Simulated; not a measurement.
# Os4Ga2, PBE: a self-consistent calculation at fixed positions

Program: an electronic-structure code (development build), plane waves with its own PAW datasets. The cell is a known structure type with other elements put in, at an estimated volume. It was generated, and needn't be a real material.

## Input

Lengths are in Å, energies in eV and positions fractional. Keys for the starting density, mixing and convergence are left out.

```yaml
crystal:
  lattice:
    - [2.24832379, 3.89420699, 0.0]
    - [-2.24832379, 3.89420699, 0.0]
    - [0.0, 0.0, 5.48371737]
  atoms:
    - { symbol: Os, position: [0.3333, 0.3334, 0.75], spin: 2, spin_axis: [0.0, 0.0, 1.0] }
    - { symbol: Os, position: [0.6666, 0.6667, 0.25], spin: -2, spin_axis: [0.0, 0.0, 1.0] }
    - { symbol: Os, position: [0.0, 0.0, 0.0], spin: 2, spin_axis: [0.0, 0.0, 1.0] }
    - { symbol: Os, position: [0.0, 0.0, 0.5], spin: -2, spin_axis: [0.0, 0.0, 1.0] }
    - { symbol: Ga, position: [0.3333, 0.3334, 0.25] }
    - { symbol: Ga, position: [0.6666, 0.6667, 0.75] }
kpoints:
  mp_grid: { grid: [5, 5, 4], shift: [0.0, 0.0, 0.0] }
magnetization:
  noncollinear: true
  spin_orbit: false
scf:
  occupations: { method: fermi_dirac }
hamiltonian:
  pseudopotentials: { kind: paw }
  xc: pbe
basis:
  ecutwfc: 420
```

## Result

- Free energy: -53100.6465 eV per cell, -8850.1078 eV per atom (its zero depends on the PAW datasets)
- Energy extrapolated to zero smearing: -53100.5243 eV per cell
- Valence electrons: 90
- k-points at the start of the run: 100 (the crystal's symmetry wasn't imposed)
- Spin: spinor wavefunctions
- Total spin moment of the cell: about (0.0, 0.0, -2.1) μB

Electrons near each atom are the smooth valence density's integral over a sphere (radii in Å: Os 1.40, Ga 1.40). The spheres may overlap, only waves up to 11 Å⁻¹ are summed, and the values aren't ionic charges. The spin moments are the program's own, under a smooth weight round each atom that overlaps its neighbours', so an atom can show some of a neighbour's spin and they needn't add up to the total.

| Atom | Electrons | Spin moment (x, y, z), μB |
|---|---|---|
| Os 1 | 14.79 | 0.00, 0.00, -0.12 |
| Os 2 | 14.79 | 0.00, 0.00, -0.12 |
| Os 3 | 14.60 | 0.00, 0.00, -0.69 |
| Os 4 | 14.60 | 0.00, 0.00, -0.69 |
| Ga 5 | 12.32 | 0.00, 0.00, -0.02 |
| Ga 6 | 12.32 | 0.00, 0.00, -0.02 |

Long-wave Fourier components of the smooth valence density, as its integral over the cell times exp(-iG·r), in electrons:

| h k l | d, Å | Re | Im |
|---|---|---|---|
| 0 1 0 | 3.894 | 0.94 | 0.01 |
| 1 0 0 | 3.894 | 0.94 | -0.01 |
| 1 1 0 | 3.894 | 0.95 | 0.00 |
| 0 1 1 | 3.175 | 0.44 | 0.00 |
| 0 1 -1 | 3.175 | -0.44 | 0.00 |
| 1 0 1 | 3.175 | 0.44 | 0.00 |
| 1 0 -1 | 3.175 | -0.44 | 0.00 |
| 1 1 1 | 3.175 | -0.44 | 0.00 |
| 1 1 -1 | 3.175 | 0.44 | 0.00 |
| 0 0 2 | 2.742 | -17.3 | 0.00 |
| 1 -1 0 | 2.248 | 39.9 | 0.02 |
| 1 2 0 | 2.248 | 39.9 | -0.01 |
| 2 1 0 | 2.248 | 39.9 | 0.01 |
| 0 1 2 | 2.242 | 26.0 | 0.00 |

This state isn't known to be the ground state.
